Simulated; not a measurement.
# NiSnF6, a composed functional: a self-consistent calculation at fixed positions

Program: an electronic-structure code (development build), plane waves with its own PAW datasets. The cell is strained, with displaced atoms. It was generated, and needn't be a real material.

## Input

Lengths are in Å, energies in eV and positions fractional. Keys for the starting density, mixing and convergence are left out.

```yaml
crystal:
  lattice:
    - [2.594325, 4.568888, 0.071492]
    - [-2.563996, 4.551378, 0.148483]
    - [-2.642664, 1.624378, 4.711405]
  atoms:
    - { symbol: Ni, position: [0.506439, 0.992714, 0.518016] }
    - { symbol: Sn, position: [0.993301, 0.001515, 0.998734] }
    - { symbol: F, position: [0.427733, 0.558549, 0.244193] }
    - { symbol: F, position: [0.033555, 0.168773, 0.261506] }
    - { symbol: F, position: [0.807566, 0.767486, 0.261299] }
    - { symbol: F, position: [0.576964, 0.43363, 0.751798] }
    - { symbol: F, position: [0.988625, 0.836362, 0.733481] }
    - { symbol: F, position: [0.19276, 0.223169, 0.755232] }
kpoints:
  mp_grid: { grid: [4, 5, 4], shift: [0.5, 0.5, 0.5] }
magnetization:
  spin_polarized: false
scf:
  occupations: { method: fermi_dirac }
  lower_state_search: "off"
hamiltonian:
  pseudopotentials: { kind: paw }
  xc: { exchange: r2scan, correlation: pbe }
basis:
  ecutwfc: 500
```

## Result

- Free energy: -16739.8365 eV per cell, -2092.4796 eV per atom (its zero depends on the PAW datasets)
- Energy extrapolated to zero smearing: -16739.6988 eV per cell
- Valence electrons: 74
- k-points at the start of the run: 40
- Spin: not polarised

Electrons near each atom are the smooth valence density's integral over a sphere (radii in Å: Ni 1.38, Sn 1.40, F 0.96). The spheres may overlap, only waves up to 11 Å⁻¹ are summed, and the values aren't ionic charges.

| Atom | Electrons |
|---|---|
| Ni 1 | 16.48 |
| Sn 2 | 12.64 |
| F 3 | 6.72 |
| F 4 | 6.68 |
| F 5 | 6.73 |
| F 6 | 6.75 |
| F 7 | 6.70 |
| F 8 | 6.74 |

Long-wave Fourier components of the smooth valence density, as the integral over the cell of the density times exp(-iG·r), in electrons:

| h k l | d, Å | Re | Im |
|---|---|---|---|
| 0 0 1 | 4.631 | -5.99 | 1.79 |
| 0 1 1 | 4.321 | 0.50 | 0.90 |
| 1 0 0 | 4.281 | 0.58 | 0.30 |
| 1 1 0 | 4.268 | 1.10 | -0.36 |
| 1 1 1 | 3.897 | 19.6 | -0.49 |
| 1 0 -1 | 3.782 | 18.3 | 0.57 |
| 0 1 0 | 3.678 | 20.2 | 0.24 |
| 0 1 2 | 2.812 | 24.8 | -1.72 |
| 1 0 1 | 2.747 | 22.5 | -1.98 |
| 1 1 -1 | 2.699 | 23.8 | 0.37 |
| 2 1 0 | 2.626 | 5.76 | -0.44 |
| 1 2 1 | 2.608 | 7.21 | 0.17 |
| 1 -1 -1 | 2.578 | 5.74 | 1.65 |
| 1 1 2 | 2.425 | -8.43 | 2.15 |

This state isn't known to be the ground state. Spin polarisation was switched off, and a magnetic state may lie much lower.
